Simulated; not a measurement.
# S4PbIn2, r2SCAN: a self-consistent calculation at fixed positions

Program: an electronic-structure code (development build), plane waves with its own PAW datasets. The cell is a known structure type with other elements put in, at an estimated volume. It was generated, and needn't be a real material.

## Input

Lengths are in Å, energies in eV and positions fractional. Keys for the starting density, mixing and convergence are left out.

```yaml
crystal:
  lattice:
    - [0.0, 5.690847, 0.0]
    - [5.690847, 0.0, 0.0]
    - [2.845424, 2.845424, -5.825121]
  atoms:
    - { symbol: S, position: [0.367, 0.407, 0.726] }
    - { symbol: S, position: [0.593, 0.093, 0.274] }
    - { symbol: S, position: [0.907, 0.867, 0.726] }
    - { symbol: S, position: [0.133, 0.633, 0.274] }
    - { symbol: Pb, position: [0.0, 0.0, 0.0] }
    - { symbol: In, position: [0.75, 0.25, 0.5] }
    - { symbol: In, position: [0.5, 0.5, 0.0] }
kpoints:
  mp_grid: { grid: [4, 4, 3], shift: [0.5, 0.5, 0.0] }
magnetization:
  spin_polarized: false
scf:
  occupations: { method: fermi_dirac }
  lower_state_search: "off"
hamiltonian:
  pseudopotentials: { kind: paw }
  xc: r2scan
basis:
  ecutwfc: 500
```

## Result

- Free energy: -26770.9250 eV per cell, -3824.4179 eV per atom (its zero depends on the PAW datasets)
- Energy extrapolated to zero smearing: -26770.9218 eV per cell
- Valence electrons: 64
- k-points at the start of the run: 24
- Spin: not polarised

Electrons near each atom are the smooth valence density's integral over a sphere (radii in Å: S 1.32, Pb 1.40, In 1.40). The spheres may overlap, only waves up to 11 Å⁻¹ are summed, and the values aren't ionic charges.

| Atom | Electrons |
|---|---|
| S 1 | 5.32 |
| S 2 | 5.32 |
| S 3 | 5.32 |
| S 4 | 5.32 |
| Pb 5 | 12.16 |
| In 6 | 11.39 |
| In 7 | 11.36 |

Long-wave Fourier components of the smooth valence density, as its integral over the cell times exp(-iG·r), in electrons:

| h k l | d, Å | Re | Im |
|---|---|---|---|
| 0 0 1 | 5.825 | 8.44 | 0.00 |
| 0 1 0 | 5.113 | 0.54 | -8.53 |
| 0 1 1 | 5.113 | 0.54 | 8.53 |
| 1 0 0 | 5.113 | 0.54 | 8.53 |
| 1 0 1 | 5.113 | 0.54 | -8.53 |
| 1 1 1 | 4.024 | 9.28 | 0.00 |
| 1 -1 0 | 4.024 | 9.28 | 0.00 |
| 1 1 0 | 3.311 | 24.5 | 12.1 |
| 1 1 2 | 3.311 | 24.5 | -12.1 |
| 1 -1 1 | 3.311 | 24.5 | 12.1 |
| 1 -1 -1 | 3.311 | 24.5 | -12.1 |
| 0 1 2 | 3.208 | 0.15 | -8.57 |
| 0 1 -1 | 3.208 | 0.15 | 8.57 |
| 1 0 2 | 3.208 | 0.15 | 8.57 |

This state isn't known to be the ground state.
